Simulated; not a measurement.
# La2Au3, PBE: a self-consistent calculation at fixed positions

Program: an electronic-structure code (development build), plane waves with its own PAW datasets. The system is an isolated atom, molecule or cluster in a periodic box.

## Input

Lengths are in Å, energies in eV and positions fractional. Keys for the starting density, mixing and convergence are left out.

```yaml
crystal:
  lattice:
    - [13.495367, 0.0, 0.0]
    - [0.0, 14.844879, 0.0]
    - [0.0, 0.0, 13.465157]
  atoms:
    - { symbol: La, position: [0.445789241, 0.531935145, 0.511530417] }
    - { symbol: Au, position: [0.647739459, 0.616305732, 0.570868325] }
    - { symbol: Au, position: [0.545293497, 0.352695731, 0.467163116] }
    - { symbol: Au, position: [0.358671918, 0.679762611, 0.646949138] }
    - { symbol: La, position: [0.352260541, 0.320237389, 0.353050862] }
kpoints:
  mp_grid: { grid: [1, 1, 1], shift: [0.0, 0.0, 0.0] }
magnetization:
  spin_polarized: true
scf:
  occupations: { method: fermi_dirac }
hamiltonian:
  pseudopotentials: { kind: paw }
  xc: pbe
basis:
  ecutwfc: 420
```

## Result

- Free energy: -51942.2119 eV per cell, -10388.4424 eV per atom (its zero depends on the PAW datasets)
- Energy extrapolated to zero smearing: -51942.0866 eV per cell
- Valence electrons: 79
- k-points at the start of the run: 1
- Spin: collinear
- Total spin moment of the cell: about -0.8 μB

Electrons near each atom are the smooth valence density's integral over a sphere (radii in Å: La 1.40, Au 1.40). The spheres may overlap, only waves up to 11 Å⁻¹ are summed, and the values aren't ionic charges. The spin moments are the program's own, from other spheres that don't overlap.

| Atom | Electrons | Spin moment, μB |
|---|---|---|
| La 1 | 8.09 | -0.03 |
| Au 2 | 17.69 | 0.00 |
| Au 3 | 17.74 | -0.02 |
| Au 4 | 17.70 | 0.00 |
| La 5 | 8.14 | -0.28 |

Long-wave Fourier components of the smooth valence density, as its integral over the cell times exp(-iG·r), in electrons:

| h k l | d, Å | Re | Im |
|---|---|---|---|
| 0 1 0 | 14.845 | -47.7 | 7.47 |
| 1 0 0 | 13.495 | -56.4 | -5.67 |
| 0 0 1 | 13.465 | -62.6 | 11.9 |
| 1 1 0 | 9.986 | 35.8 | -1.85 |
| 1 -1 0 | 9.986 | 34.0 | -1.16 |
| 0 1 1 | 9.973 | 11.1 | -10.7 |
| 0 1 -1 | 9.973 | 68.2 | 3.85 |
| 1 0 1 | 9.532 | 46.5 | -8.24 |
| 1 0 -1 | 9.532 | 45.9 | 4.56 |
| 1 1 1 | 8.021 | -9.71 | 16.2 |
| 1 1 -1 | 8.021 | -48.9 | -12.1 |
| 1 -1 1 | 8.021 | -47.0 | -0.26 |
| 1 -1 -1 | 8.021 | -13.8 | 12.6 |
| 0 2 0 | 7.422 | -11.5 | -10.8 |

This state isn't known to be the ground state.
